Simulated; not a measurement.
# H2Cu4S8N2, a composed functional +U: a self-consistent calculation at fixed positions

Program: an electronic-structure code (development build), plane waves with its own PAW datasets. The cell is a known structure type with other elements put in, at an estimated volume. It was generated, and needn't be a real material.

## Input

Lengths are in Å, energies in eV and positions fractional. Keys for the starting density, mixing and convergence are left out.

```yaml
crystal:
  lattice:
    - [-7.007437, 0.0, 0.0]
    - [0.0, 0.0, 5.224826]
    - [0.0, 8.663731, 2.612413]
  atoms:
    - { symbol: H, position: [0.75, 0.8638, 0.7756] }
    - { symbol: H, position: [0.25, 0.6394, 0.2244] }
    - { symbol: Cu, position: [0.75, 0.3578, 0.7884] }
    - { symbol: Cu, position: [0.25, 0.1462, 0.2116] }
    - { symbol: Cu, position: [0.5, 0.728, 0.0] }
    - { symbol: Cu, position: [0.0, 0.728, 0.0] }
    - { symbol: S, position: [0.75, 0.9936, 0.986] }
    - { symbol: S, position: [0.25, 0.9796, 0.014] }
    - { symbol: S, position: [0.4995, 0.616, 0.7842] }
    - { symbol: S, position: [0.5005, 0.4002, 0.2158] }
    - { symbol: S, position: [0.0005, 0.616, 0.7842] }
    - { symbol: S, position: [0.9995, 0.4002, 0.2158] }
    - { symbol: S, position: [0.75, 0.215, 0.5802] }
    - { symbol: S, position: [0.25, 0.7952, 0.4198] }
    - { symbol: "N", position: [0.75, 0.8259, 0.3614] }
    - { symbol: "N", position: [0.25, 0.1873, 0.6386] }
kpoints:
  mp_grid: { grid: [3, 4, 2], shift: [0.5, 0.5, 0.0] }
magnetization:
  spin_polarized: false
scf:
  occupations: { method: gaussian, width: 0.0413 }
  lower_state_search: "off"
hamiltonian:
  pseudopotentials: { kind: paw }
  xc: { exchange: r2scan, correlation: pbesol }
  hubbard:
    projectors: all-electron-ortho-atomic
    sites: [{ species: Cu, l: d, u_eff: 5.94 }]
basis:
  ecutwfc: 500
```

## Result

- Free energy: -34588.0053 eV per cell, -2161.7503 eV per atom (its zero depends on the PAW datasets)
- Energy extrapolated to zero smearing: -34587.9935 eV per cell
- Valence electrons: 136
- k-points at the start of the run: 8
- Spin: not polarised

Electrons near each atom are the smooth valence density's integral over a sphere (radii in Å: H 0.66, Cu 1.40, S 1.32, N 1.02). The spheres may overlap, only waves up to 11 Å⁻¹ are summed, and the values aren't ionic charges.

| Atom | Electrons |
|---|---|
| H 1 | 0.43 |
| H 2 | 0.43 |
| Cu 3 | 19.03 |
| Cu 4 | 19.03 |
| Cu 5 | 19.06 |
| Cu 6 | 19.06 |
| S 7 | 5.33 |
| S 8 | 5.33 |
| S 9 | 5.16 |
| S 10 | 5.15 |
| S 11 | 5.16 |
| S 12 | 5.15 |
| S 13 | 4.90 |
| S 14 | 4.90 |
| N 15 | 4.00 |
| N 16 | 4.01 |

Eigenvalues of the Hubbard occupation matrices (for one spin):

- Cu 3 3d: 0.94 0.94 0.96 0.99 0.99
- Cu 4 3d: 0.94 0.94 0.96 0.99 0.99
- Cu 5 3d: 0.95 0.95 0.95 0.99 0.99
- Cu 6 3d: 0.95 0.95 0.95 0.99 0.99

Long-wave Fourier components of the smooth valence density, as its integral over the cell times exp(-iG·r), in electrons:

| h k l | d, Å | Re | Im |
|---|---|---|---|
| 0 0 1 | 8.664 | 45.3 | 0.00 |
| 1 0 1 | 5.448 | -33.7 | 0.00 |
| 1 0 -1 | 5.448 | 33.7 | 0.00 |
| 0 1 0 | 5.002 | -4.18 | 9.34 |
| 0 1 1 | 5.002 | -4.18 | 9.33 |
| 0 0 2 | 4.332 | -1.27 | 0.00 |
| 1 1 0 | 4.071 | 0.20 | -19.0 |
| 1 1 1 | 4.071 | -0.21 | 19.0 |
| 1 -1 0 | 4.071 | -0.20 | -19.0 |
| 1 -1 -1 | 4.071 | 0.21 | 19.0 |
| 0 1 2 | 3.875 | -3.04 | 44.8 |
| 0 1 -1 | 3.875 | -3.06 | 44.8 |
| 1 0 2 | 3.685 | -17.7 | 0.00 |
| 1 0 -2 | 3.685 | 17.7 | 0.00 |

This state isn't known to be the ground state.
